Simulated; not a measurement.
# Mn2, PBE: a self-consistent calculation at fixed positions

Program: an electronic-structure code (development build), plane waves with its own PAW datasets. The cell is a known structure type with other elements put in, at an estimated volume. It was generated, and needn't be a real material.

## Input

Lengths are in Å, energies in eV and positions fractional. Keys for the starting density, mixing and convergence are left out.

```yaml
crystal:
  lattice:
    - [2.75219836, 0.0, 0.0]
    - [-1.37609918, 2.38347369, 0.0]
    - [0.0, 0.0, 4.45856134]
  atoms:
    - { symbol: Mn, position: [0.333333333, 0.666666667, 0.25], spin: 4.44, spin_axis: [0.61996, 0.72138, 0.30866] }
    - { symbol: Mn, position: [0.666666667, 0.333333333, 0.75], spin: 4.44, spin_axis: [0.97937, -0.18416, 0.08321] }
kpoints:
  mp_grid: { grid: [7, 7, 4], shift: [0.0, 0.0, 0.0] }
magnetization:
  noncollinear: true
  spin_orbit: false
scf:
  occupations: { method: fermi_dirac }
hamiltonian:
  pseudopotentials: { kind: paw }
  xc: pbe
basis:
  ecutwfc: 420
```

## Result

The moments were held by a constraint that the input above leaves out: spin_locking {"lock_directions": true}.

- Free energy: -7796.6334 eV per cell, -3898.3167 eV per atom (its zero depends on the PAW datasets)
- Energy extrapolated to zero smearing: -7796.5818 eV per cell
- Valence electrons: 30
- k-points at the start of the run: 24
- Spin: spinor wavefunctions
- Total spin moment of the cell: about (5.1, 1.7, 1.2) μB

Electrons near each atom are the smooth valence density's integral over a sphere (radii in Å: Mn 1.40). The spheres may overlap, only waves up to 11 Å⁻¹ are summed, and the values aren't ionic charges. The spin moments are the program's own, under a smooth weight round each atom that overlaps its neighbours', so an atom can show some of a neighbour's spin and they needn't add up to the total.

| Atom | Electrons | Spin moment (x, y, z), μB |
|---|---|---|
| Mn 1 | 14.36 | 1.85, 2.11, 0.91 |
| Mn 2 | 14.36 | 2.89, -0.52, 0.25 |

Long-wave Fourier components of the smooth valence density, as its integral over the cell times exp(-iG·r), in electrons:

| h k l | d, Å | Re | Im |
|---|---|---|---|
| 0 1 0 | 2.384 | -8.79 | 0.00 |
| 1 0 0 | 2.384 | -8.79 | 0.00 |
| 1 -1 0 | 2.384 | -8.79 | 0.00 |
| 0 0 2 | 2.229 | -16.6 | 0.00 |
| 1 0 1 | 2.102 | -13.6 | 0.00 |
| 1 0 -1 | 2.102 | 13.6 | 0.00 |
| 1 -1 1 | 2.102 | 13.6 | 0.00 |
| 1 -1 -1 | 2.102 | -13.6 | 0.00 |
| 0 1 1 | 2.102 | 13.6 | 0.00 |
| 0 1 -1 | 2.102 | -13.6 | 0.00 |
| 0 1 2 | 1.628 | 5.95 | 0.00 |
| 0 1 -2 | 1.628 | 5.95 | 0.00 |
| 1 0 2 | 1.628 | 5.95 | 0.00 |
| 1 0 -2 | 1.628 | 5.95 | 0.00 |
